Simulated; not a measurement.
# Si4Ta4Rh4, r2SCAN: a self-consistent calculation at fixed positions

Program: an electronic-structure code (development build), plane waves with its own PAW datasets. The cell is strained, with displaced atoms. It was generated, and needn't be a real material.

## Input

Lengths are in Å, energies in eV and positions fractional. Keys for the starting density, mixing and convergence are left out.

```yaml
crystal:
  lattice:
    - [6.304634, -0.009744, -0.126501]
    - [-0.005735, 3.815301, 0.013379]
    - [-0.145021, 0.026059, 7.170119]
  atoms:
    - { symbol: Si, position: [0.792435, 0.260932, 0.633881] }
    - { symbol: Si, position: [0.716027, 0.769056, 0.12861] }
    - { symbol: Si, position: [0.291846, 0.257691, 0.873773] }
    - { symbol: Si, position: [0.222211, 0.718658, 0.37541] }
    - { symbol: Ta, position: [0.026154, 0.258029, 0.177015] }
    - { symbol: Ta, position: [0.456292, 0.755567, 0.685791] }
    - { symbol: Ta, position: [0.530883, 0.272963, 0.3451] }
    - { symbol: Ta, position: [0.956575, 0.746005, 0.826642] }
    - { symbol: Rh, position: [0.15962, 0.263373, 0.558767] }
    - { symbol: Rh, position: [0.347165, 0.744029, 0.059693] }
    - { symbol: Rh, position: [0.627349, 0.259906, 0.933832] }
    - { symbol: Rh, position: [0.835439, 0.745202, 0.4447] }
kpoints:
  mp_grid: { grid: [3, 5, 3], shift: [0.5, 0.0, 0.0] }
magnetization:
  spin_polarized: false
scf:
  occupations: { method: fermi_dirac }
  lower_state_search: "off"
hamiltonian:
  pseudopotentials: { kind: paw }
  xc: r2scan
basis:
  ecutwfc: 500
```

## Result

- Free energy: -68003.4611 eV per cell, -5666.9551 eV per atom (its zero depends on the PAW datasets)
- Energy extrapolated to zero smearing: -68003.3878 eV per cell
- Valence electrons: 136
- k-points at the start of the run: 23
- Spin: not polarised

Electrons near each atom are the smooth valence density's integral over a sphere (radii in Å: Si 1.40, Ta 1.40, Rh 1.40). The spheres may overlap, only waves up to 11 Å⁻¹ are summed, and the values aren't ionic charges.

| Atom | Electrons |
|---|---|
| Si 1 | 4.28 |
| Si 2 | 4.14 |
| Si 3 | 4.56 |
| Si 4 | 4.26 |
| Ta 5 | 11.15 |
| Ta 6 | 11.28 |
| Ta 7 | 11.20 |
| Ta 8 | 11.21 |
| Rh 9 | 16.87 |
| Rh 10 | 16.84 |
| Rh 11 | 16.93 |
| Rh 12 | 16.81 |

Long-wave Fourier components of the smooth valence density, as the integral over the cell of the density times exp(-iG·r), in electrons:

| h k l | d, Å | Re | Im |
|---|---|---|---|
| 0 0 1 | 7.166 | -0.94 | 1.96 |
| 1 0 0 | 6.301 | -3.41 | -1.03 |
| 1 0 -1 | 4.829 | -14.4 | 0.47 |
| 1 0 1 | 4.640 | -13.8 | -2.80 |
| 0 1 0 | 3.815 | -4.67 | 0.11 |
| 0 0 2 | 3.583 | 17.8 | 2.19 |
| 0 1 1 | 3.377 | -3.87 | 2.28 |
| 0 1 -1 | 3.358 | 5.43 | 0.50 |
| 1 -1 0 | 3.268 | 1.88 | -0.46 |
| 1 1 0 | 3.260 | -1.48 | 1.51 |
| 1 0 -2 | 3.170 | 22.9 | 2.79 |
| 2 0 0 | 3.150 | 6.05 | 1.77 |
| 1 0 2 | 3.062 | -26.4 | -3.94 |
| 1 -1 -1 | 3.004 | -28.0 | -0.20 |

This state isn't known to be the ground state.
